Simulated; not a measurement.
# N4W3, r2SCAN: a self-consistent calculation at fixed positions

Program: an electronic-structure code (development build), plane waves with its own PAW datasets. The cell is a crystal's, with a point defect. It was generated, and needn't be a real material.

## Input

Lengths are in Å, energies in eV and positions fractional. Keys for the starting density, mixing and convergence are left out.

```yaml
crystal:
  lattice:
    - [4.441545, 2.617824, -2.952453]
    - [-1.458582, 2.465481, 2.851321]
    - [1.393964, -2.542528, 2.886466]
  atoms:
    - { symbol: "N", position: [0.99538, 0.960343, 0.980274] }
    - { symbol: "N", position: [0.044948, 0.535258, 0.496456] }
    - { symbol: "N", position: [0.480805, 0.487242, 0.005457] }
    - { symbol: "N", position: [0.476195, 0.984255, 0.485151] }
    - { symbol: W, position: [0.166023, 0.60552, 0.069956] }
    - { symbol: W, position: [0.134303, 0.059216, 0.591216] }
    - { symbol: W, position: [0.64761, 0.603794, 0.577392] }
kpoints:
  mp_grid: { grid: [4, 5, 5], shift: [0.0, 0.5, 0.0] }
magnetization:
  spin_polarized: false
scf:
  occupations: { method: fermi_dirac }
  lower_state_search: "off"
hamiltonian:
  pseudopotentials: { kind: paw }
  xc: r2scan
total_charge: -1
basis:
  ecutwfc: 500
```

## Result

- Free energy: -32715.5202 eV per cell, -4673.6457 eV per atom (its zero depends on the PAW datasets)
- Energy extrapolated to zero smearing: -32715.4741 eV per cell
- Valence electrons: 63
- k-points at the start of the run: 51
- Spin: not polarised

Electrons near each atom are the smooth valence density's integral over a sphere (radii in Å: N 1.02, W 1.40). The spheres may overlap, only waves up to 11 Å⁻¹ are summed, and the values aren't ionic charges.

| Atom | Electrons |
|---|---|
| N 1 | 5.17 |
| N 2 | 5.13 |
| N 3 | 4.90 |
| N 4 | 4.94 |
| W 5 | 13.08 |
| W 6 | 13.00 |
| W 7 | 12.62 |

Long-wave Fourier components of the smooth valence density, as its integral over the cell times exp(-iG·r), in electrons:

| h k l | d, Å | Re | Im |
|---|---|---|---|
| 1 0 0 | 5.106 | 5.96 | -11.1 |
| 1 0 -1 | 3.838 | 7.08 | -6.28 |
| 1 -1 0 | 3.777 | 8.19 | -3.87 |
| 0 0 1 | 3.756 | -7.30 | 5.15 |
| 0 1 0 | 3.738 | -5.77 | 9.66 |
| 0 1 -1 | 2.881 | -6.76 | -1.86 |
| 1 -1 -1 | 2.868 | -7.86 | -3.96 |
| 2 0 -1 | 2.657 | -4.11 | 7.18 |
| 2 -1 0 | 2.623 | -1.48 | 6.44 |
| 1 1 0 | 2.584 | 3.16 | -3.52 |
| 1 0 1 | 2.577 | 0.55 | -4.29 |
| 2 0 0 | 2.553 | 5.66 | -16.5 |
| 2 -1 -1 | 2.536 | -3.45 | 2.23 |
| 1 1 -1 | 2.522 | 1.85 | 14.2 |

This state isn't known to be the ground state.
